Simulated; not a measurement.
# Mg2Al2F10, a composed functional: a self-consistent calculation at fixed positions

Program: an electronic-structure code (development build), plane waves with its own PAW datasets. The cell is strained, with displaced atoms. It was generated, and needn't be a real material.

## Input

Lengths are in Å, energies in eV and positions fractional. Keys for the starting density, mixing and convergence are left out.

```yaml
crystal:
  lattice:
    - [0.021265, -0.068927, 7.259686]
    - [3.694693, -3.084769, 1.855607]
    - [3.77808, 3.149287, 1.796047]
  atoms:
    - { symbol: Mg, position: [0.994926, 0.994209, 0.966092] }
    - { symbol: Mg, position: [0.504017, 0.99416, 0.977603] }
    - { symbol: Al, position: [0.25773, 0.495987, 0.473252] }
    - { symbol: Al, position: [0.729261, 0.525264, 0.512359] }
    - { symbol: F, position: [0.122931, 0.742795, 0.746502] }
    - { symbol: F, position: [0.617809, 0.719691, 0.745449] }
    - { symbol: F, position: [0.360572, 0.310765, 0.245718] }
    - { symbol: F, position: [0.912288, 0.248074, 0.262875] }
    - { symbol: F, position: [0.052515, 0.512715, 0.462844] }
    - { symbol: F, position: [0.528026, 0.4695, 0.538749] }
    - { symbol: F, position: [0.268399, 0.798318, 0.203633] }
    - { symbol: F, position: [0.762904, 0.780693, 0.157347] }
    - { symbol: F, position: [0.237563, 0.240107, 0.796861] }
    - { symbol: F, position: [0.747979, 0.204611, 0.862945] }
kpoints:
  mp_grid: { grid: [3, 4, 4], shift: [0.5, 0.5, 0.5] }
magnetization:
  spin_polarized: false
scf:
  occupations: { method: gaussian, width: 0.0306 }
  lower_state_search: "off"
hamiltonian:
  pseudopotentials: { kind: paw }
  xc: { exchange: { slater: 0.81, rpw86: 0.19 }, correlation: lda }
basis:
  ecutwfc: 420
```

## Result

- Free energy: -12877.4661 eV per cell, -919.8190 eV per atom (its zero depends on the PAW datasets)
- Energy extrapolated to zero smearing: -12877.4661 eV per cell
- Valence electrons: 96
- k-points at the start of the run: 24
- Spin: not polarised

Electrons near each atom are the smooth valence density's integral over a sphere (radii in Å: Mg 1.40, Al 1.40, F 0.96). The spheres may overlap, only waves up to 11 Å⁻¹ are summed, and the values aren't ionic charges.

| Atom | Electrons |
|---|---|
| Mg 1 | 9.83 |
| Mg 2 | 9.19 |
| Al 3 | 6.91 |
| Al 4 | 5.14 |
| F 5 | 6.78 |
| F 6 | 6.84 |
| F 7 | 6.85 |
| F 8 | 6.70 |
| F 9 | 6.88 |
| F 10 | 6.86 |
| F 11 | 6.76 |
| F 12 | 6.73 |
| F 13 | 6.74 |
| F 14 | 6.74 |

Long-wave Fourier components of the smooth valence density, as its integral over the cell times exp(-iG·r), in electrons:

| h k l | d, Å | Re | Im |
|---|---|---|---|
| 1 0 0 | 6.511 | 1.07 | -2.39 |
| 0 0 1 | 4.847 | 12.0 | 2.28 |
| 0 1 0 | 4.721 | 2.68 | 0.17 |
| 1 1 0 | 4.525 | 1.35 | 2.82 |
| 1 0 1 | 4.500 | -2.06 | 1.92 |
| 1 1 1 | 4.115 | -0.53 | 1.75 |
| 0 1 1 | 3.730 | 27.5 | 3.00 |
| 1 0 -1 | 3.472 | 1.65 | 7.47 |
| 1 -1 0 | 3.369 | 3.25 | 3.76 |
| 2 1 1 | 3.272 | -5.20 | 1.29 |
| 2 0 0 | 3.256 | 2.86 | -5.06 |
| 2 1 0 | 3.163 | 19.4 | 4.66 |
| 0 1 -1 | 3.116 | 30.5 | -1.78 |
| 2 0 1 | 3.110 | 19.6 | 8.35 |

This state isn't known to be the ground state.
